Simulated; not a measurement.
# Zn8Cl16, a composed functional: a self-consistent calculation at fixed positions

Program: an electronic-structure code (development build), plane waves with its own PAW datasets. The cell is disordered. It was generated, and needn't be a real material.

## Input

Lengths are in Å, energies in eV and positions fractional. Keys for the starting density, mixing and convergence are left out.

```yaml
crystal:
  lattice:
    - [7.573288, 0.707437, -0.025353]
    - [-0.136303, 7.521976, 0.408707]
    - [0.60807, 0.213941, 9.913336]
  atoms:
    - { symbol: Zn, position: [0.177076, 0.704684, 0.929216] }
    - { symbol: Zn, position: [0.55642, 0.878216, 0.184276] }
    - { symbol: Zn, position: [0.615913, 0.468023, 0.887473] }
    - { symbol: Zn, position: [0.50031, 0.771877, 0.476689] }
    - { symbol: Zn, position: [0.643442, 0.262256, 0.166637] }
    - { symbol: Zn, position: [0.451178, 0.388266, 0.43005] }
    - { symbol: Zn, position: [0.402134, 0.173784, 0.93268] }
    - { symbol: Zn, position: [0.056744, 0.379753, 0.483668] }
    - { symbol: Cl, position: [0.751384, 0.562545, 0.302143] }
    - { symbol: Cl, position: [0.300259, 0.081005, 0.350258] }
    - { symbol: Cl, position: [0.085057, 0.001842, 0.581997] }
    - { symbol: Cl, position: [0.94202, 0.820872, 0.153418] }
    - { symbol: Cl, position: [0.848132, 0.753869, 0.792424] }
    - { symbol: Cl, position: [0.523096, 0.820619, 0.913864] }
    - { symbol: Cl, position: [0.788714, 0.122228, 0.816469] }
    - { symbol: Cl, position: [0.947833, 0.093497, 0.317616] }
    - { symbol: Cl, position: [0.324267, 0.54835, 0.683942] }
    - { symbol: Cl, position: [0.720297, 0.116212, 0.525005] }
    - { symbol: Cl, position: [0.900463, 0.503038, 0.048801] }
    - { symbol: Cl, position: [0.080768, 0.181513, 0.071183] }
    - { symbol: Cl, position: [0.715331, 0.45564, 0.612649] }
    - { symbol: Cl, position: [0.884663, 0.746119, 0.49765] }
    - { symbol: Cl, position: [0.049232, 0.36514, 0.809292] }
    - { symbol: Cl, position: [0.438736, 0.014119, 0.681043] }
kpoints:
  mp_grid: { grid: [3, 3, 2], shift: [0.0, 0.5, 0.5] }
magnetization:
  spin_polarized: false
scf:
  occupations: { method: fermi_dirac }
  lower_state_search: "off"
hamiltonian:
  pseudopotentials: { kind: paw }
  xc: { exchange: pbe, correlation: lyp }
basis:
  ecutwfc: 420
```

## Result

- Free energy: -43844.3144 eV per cell, -1826.8464 eV per atom (its zero depends on the PAW datasets)
- Energy extrapolated to zero smearing: -43844.0234 eV per cell
- Valence electrons: 208
- k-points at the start of the run: 9
- Spin: not polarised

Electrons near each atom are the smooth valence density's integral over a sphere (radii in Å: Zn 1.40, Cl 1.28). The spheres may overlap, only waves up to 11 Å⁻¹ are summed, and the values aren't ionic charges.

| Atom | Electrons |
|---|---|
| Zn 1 | 10.62 |
| Zn 2 | 10.75 |
| Zn 3 | 10.73 |
| Zn 4 | 10.67 |
| Zn 5 | 10.77 |
| Zn 6 | 10.75 |
| Zn 7 | 10.72 |
| Zn 8 | 10.66 |
| Cl 9 | 6.10 |
| Cl 10 | 6.09 |
| Cl 11 | 6.03 |
| Cl 12 | 6.07 |
| Cl 13 | 6.06 |
| Cl 14 | 6.09 |
| Cl 15 | 6.04 |
| Cl 16 | 6.03 |
| Cl 17 | 6.09 |
| Cl 18 | 6.05 |
| Cl 19 | 6.10 |
| Cl 20 | 6.06 |
| Cl 21 | 6.13 |
| Cl 22 | 6.04 |
| Cl 23 | 6.05 |
| Cl 24 | 6.08 |

Long-wave Fourier components of the smooth valence density, as its integral over the cell times exp(-iG·r), in electrons:

| h k l | d, Å | Re | Im |
|---|---|---|---|
| 0 0 1 | 9.892 | -2.86 | 3.60 |
| 1 0 0 | 7.574 | -16.5 | 17.1 |
| 0 1 0 | 7.495 | -4.44 | -8.22 |
| 0 1 1 | 6.187 | -2.47 | -9.64 |
| 1 0 1 | 6.178 | 9.36 | 3.54 |
| 1 0 -1 | 5.862 | -11.1 | -0.72 |
| 0 1 -1 | 5.781 | 6.93 | 13.1 |
| 1 1 0 | 5.526 | -7.27 | -8.69 |
| 1 -1 0 | 5.149 | -2.84 | -6.92 |
| 1 1 1 | 5.024 | -5.59 | 11.7 |
| 0 0 2 | 4.946 | 22.4 | 17.6 |
| 1 1 -1 | 4.646 | 5.47 | 2.95 |
| 1 -1 -1 | 4.589 | -13.5 | -12.9 |
| 1 -1 1 | 4.546 | -16.1 | -22.7 |

This state isn't known to be the ground state.
